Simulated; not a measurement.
# TbBPd3, PBE +U: a self-consistent calculation at fixed positions

Program: an electronic-structure code (development build), plane waves with its own PAW datasets. The cell is strained, with displaced atoms. It was generated, and needn't be a real material.

## Input

Lengths are in Å, energies in eV and positions fractional. Keys for the starting density, mixing and convergence are left out.

```yaml
crystal:
  lattice:
    - [4.11371, -0.074698, 0.137617]
    - [-0.074698, 4.199498, -0.020353]
    - [0.137617, -0.020353, 4.144489]
  atoms:
    - { symbol: Tb, position: [0.997819, 0.021042, 0.990524] }
    - { symbol: B, position: [0.525661, 0.467884, 0.482283] }
    - { symbol: Pd, position: [0.030225, 0.516231, 0.50789] }
    - { symbol: Pd, position: [0.526674, 0.028764, 0.523412] }
    - { symbol: Pd, position: [0.477208, 0.493637, 0.99477] }
kpoints:
  mp_grid: { grid: [5, 4, 4], shift: [0.5, 0.5, 0.0] }
magnetization:
  spin_polarized: false
scf:
  occupations: { method: fermi_dirac }
hamiltonian:
  pseudopotentials: { kind: paw }
  xc: pbe
  hubbard:
    projectors: all-electron-ortho-atomic
    sites:
      - { species: Pd, l: d, u: 2.5, j: 0.77 }
      - { species: Tb, l: f, u: 6.38, j: 0.79 }
basis:
  ecutwfc: 420
```

## Result

- Free energy: -31012.4374 eV per cell, -6202.4875 eV per atom (its zero depends on the PAW datasets)
- Energy extrapolated to zero smearing: -31012.3634 eV per cell
- Valence electrons: 76
- k-points at the start of the run: 40
- Spin: not polarised

Electrons near each atom are the smooth valence density's integral over a sphere (radii in Å: Tb 1.40, B 1.15, Pd 1.40). The spheres may overlap, only waves up to 11 Å⁻¹ are summed, and the values aren't ionic charges.

| Atom | Electrons |
|---|---|
| Tb 1 | 16.88 |
| B 2 | 3.57 |
| Pd 3 | 17.74 |
| Pd 4 | 17.80 |
| Pd 5 | 17.74 |

Eigenvalues of the Hubbard occupation matrices (for one spin):

- Tb 1 4f: 0.03 0.04 0.04 1.00 1.00 1.00 1.00
- Pd 3 4d: 0.88 0.91 0.92 0.95 0.96
- Pd 4 4d: 0.88 0.91 0.92 0.95 0.95
- Pd 5 4d: 0.89 0.91 0.93 0.94 0.96

Long-wave Fourier components of the smooth valence density, as its integral over the cell times exp(-iG·r), in electrons:

| h k l | d, Å | Re | Im |
|---|---|---|---|
| 0 1 0 | 4.197 | -2.29 | -4.00 |
| 0 0 1 | 4.138 | -1.88 | 3.87 |
| 1 0 0 | 4.105 | -1.91 | -1.82 |
| 1 0 1 | 3.016 | 1.09 | -2.12 |
| 1 -1 0 | 2.988 | 0.94 | 3.23 |
| 0 1 -1 | 2.958 | 0.92 | -2.35 |
| 0 1 1 | 2.935 | 1.55 | 0.77 |
| 1 1 0 | 2.884 | 2.00 | 7.95 |
| 1 0 -1 | 2.822 | 1.18 | -0.76 |
| 1 -1 1 | 2.487 | 37.7 | 0.93 |
| 1 1 1 | 2.413 | 35.0 | -6.38 |
| 1 -1 -1 | 2.363 | 36.0 | 2.99 |
| 1 1 -1 | 2.322 | 34.7 | -4.21 |
| 0 2 0 | 2.099 | 31.4 | -5.65 |

This state isn't known to be the ground state.
